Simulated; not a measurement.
# Fe2Nb2O8, r2SCAN: a self-consistent calculation at fixed positions

Program: an electronic-structure code (development build), plane waves with its own PAW datasets. The cell is strained, with displaced atoms. It was generated, and needn't be a real material.

## Input

Lengths are in Å, energies in eV and positions fractional. Keys for the starting density, mixing and convergence are left out.

```yaml
crystal:
  lattice:
    - [4.851761, 0.052086, -0.119428]
    - [0.058503, 5.489186, 0.093891]
    - [-0.115658, 0.077598, 4.406038]
  atoms:
    - { symbol: Fe, position: [0.291788, 0.681093, 0.504507] }
    - { symbol: Fe, position: [0.779902, 0.344194, 0.528461] }
    - { symbol: Nb, position: [0.250703, 0.193718, 0.027662] }
    - { symbol: Nb, position: [0.778636, 0.803071, 0.027762] }
    - { symbol: O, position: [0.940242, 0.079521, 0.769658] }
    - { symbol: O, position: [0.609878, 0.084447, 0.230239] }
    - { symbol: O, position: [0.105719, 0.909697, 0.235756] }
    - { symbol: O, position: [0.471048, 0.863358, 0.793052] }
    - { symbol: O, position: [0.464646, 0.359609, 0.733096] }
    - { symbol: O, position: [0.09996, 0.393476, 0.298219] }
    - { symbol: O, position: [0.546907, 0.631426, 0.227475] }
    - { symbol: O, position: [0.907843, 0.623076, 0.739787] }
kpoints:
  mp_grid: { grid: [4, 4, 4], shift: [0.0, 0.0, 0.5] }
magnetization:
  spin_polarized: false
scf:
  occupations: { method: fermi_dirac }
  lower_state_search: "off"
hamiltonian:
  pseudopotentials: { kind: paw }
  xc: r2scan
basis:
  ecutwfc: 500
```

## Result

- Free energy: -22648.8525 eV per cell, -1887.4044 eV per atom (its zero depends on the PAW datasets)
- Energy extrapolated to zero smearing: -22648.6932 eV per cell
- Valence electrons: 106
- k-points at the start of the run: 32
- Spin: not polarised

Electrons near each atom are the smooth valence density's integral over a sphere (radii in Å: Fe 1.40, Nb 1.40, O 0.95). The spheres may overlap, only waves up to 11 Å⁻¹ are summed, and the values aren't ionic charges.

| Atom | Electrons |
|---|---|
| Fe 1 | 16.56 |
| Fe 2 | 16.54 |
| Nb 3 | 12.28 |
| Nb 4 | 13.45 |
| O 5 | 5.83 |
| O 6 | 5.81 |
| O 7 | 5.93 |
| O 8 | 5.90 |
| O 9 | 5.80 |
| O 10 | 5.86 |
| O 11 | 5.95 |
| O 12 | 5.89 |

Long-wave Fourier components of the smooth valence density, as its integral over the cell times exp(-iG·r), in electrons:

| h k l | d, Å | Re | Im |
|---|---|---|---|
| 0 1 0 | 5.486 | -4.43 | 3.11 |
| 1 0 0 | 4.846 | -1.14 | 1.44 |
| 0 0 1 | 4.400 | -7.06 | -0.27 |
| 1 1 0 | 3.674 | 6.88 | -5.45 |
| 1 -1 0 | 3.591 | -3.88 | 3.93 |
| 0 1 1 | 3.493 | 21.7 | -1.68 |
| 0 1 -1 | 3.374 | 18.5 | 4.02 |
| 1 0 -1 | 3.344 | 5.28 | 0.92 |
| 1 0 1 | 3.177 | -5.59 | 1.09 |
| 1 -1 -1 | 2.870 | 25.9 | -1.65 |
| 1 1 -1 | 2.841 | -28.3 | 2.19 |
| 1 1 1 | 2.799 | -26.9 | 7.93 |
| 0 2 0 | 2.743 | -14.9 | 2.19 |
| 1 -1 1 | 2.702 | 32.5 | -5.22 |

This state isn't known to be the ground state.
